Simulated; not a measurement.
# Cd6CK, r2SCAN: a self-consistent calculation at fixed positions

Program: an electronic-structure code (development build), plane waves with its own PAW datasets. The cell is a known structure type with other elements put in, then strained and with its atoms displaced. It was generated, and needn't be a real material.

## Input

Lengths are in Å, energies in eV and positions fractional. Keys for the starting density, mixing and convergence are left out.

```yaml
crystal:
  lattice:
    - [4.294604, 2.555948, 2.892667]
    - [-4.297983, 2.500905, 2.946257]
    - [-0.049358, -4.997011, 2.866798]
  atoms:
    - { symbol: Cd, position: [0.27347, 0.288524, 0.931827] }
    - { symbol: Cd, position: [0.920485, 0.256465, 0.254156] }
    - { symbol: Cd, position: [0.256748, 0.913651, 0.256448] }
    - { symbol: Cd, position: [0.717258, 0.700537, 0.060753] }
    - { symbol: Cd, position: [0.098173, 0.740704, 0.747014] }
    - { symbol: Cd, position: [0.764779, 0.101012, 0.755978] }
    - { symbol: C, position: [0.005283, 0.002005, 0.024038] }
    - { symbol: K, position: [0.502934, 0.481488, 0.50904] }
kpoints:
  mp_grid: { grid: [3, 3, 3], shift: [0.0, 0.0, 0.0] }
magnetization:
  spin_polarized: false
scf:
  occupations: { method: fermi_dirac }
  lower_state_search: "off"
hamiltonian:
  pseudopotentials: { kind: paw }
  xc: r2scan
basis:
  ecutwfc: 500
```

## Result

- Free energy: -51397.1444 eV per cell, -6424.6430 eV per atom (its zero depends on the PAW datasets)
- Energy extrapolated to zero smearing: -51397.0539 eV per cell
- Valence electrons: 133
- k-points at the start of the run: 14
- Spin: not polarised

Electrons near each atom are the smooth valence density's integral over a sphere (radii in Å: Cd 1.40, C 1.06, K 1.40). The spheres may overlap, only waves up to 11 Å⁻¹ are summed, and the values aren't ionic charges.

| Atom | Electrons |
|---|---|
| Cd 1 | 18.76 |
| Cd 2 | 18.93 |
| Cd 3 | 18.95 |
| Cd 4 | 18.72 |
| Cd 5 | 18.77 |
| Cd 6 | 18.86 |
| C 7 | 3.99 |
| K 8 | 7.92 |

Long-wave Fourier components of the smooth valence density, as its integral over the cell times exp(-iG·r), in electrons:

| h k l | d, Å | Re | Im |
|---|---|---|---|
| 0 1 0 | 5.697 | 14.1 | -2.58 |
| 1 0 0 | 5.672 | 20.7 | -1.96 |
| 0 0 1 | 5.654 | 27.6 | 0.67 |
| 1 0 -1 | 4.356 | 6.32 | 0.57 |
| 0 1 -1 | 4.308 | 3.27 | 1.86 |
| 1 -1 0 | 4.296 | 5.84 | 0.53 |
| 1 1 0 | 3.791 | 14.0 | -4.04 |
| 0 1 1 | 3.771 | -0.84 | -1.51 |
| 1 0 1 | 3.726 | 0.97 | 1.64 |
| 1 1 -1 | 3.471 | 27.4 | -4.31 |
| 1 -1 -1 | 3.450 | 26.4 | 1.95 |
| 1 -1 1 | 3.392 | 22.5 | 0.78 |
| 1 1 1 | 2.901 | -73.3 | 1.58 |
| 0 2 0 | 2.848 | -30.8 | -1.84 |

This state isn't known to be the ground state.
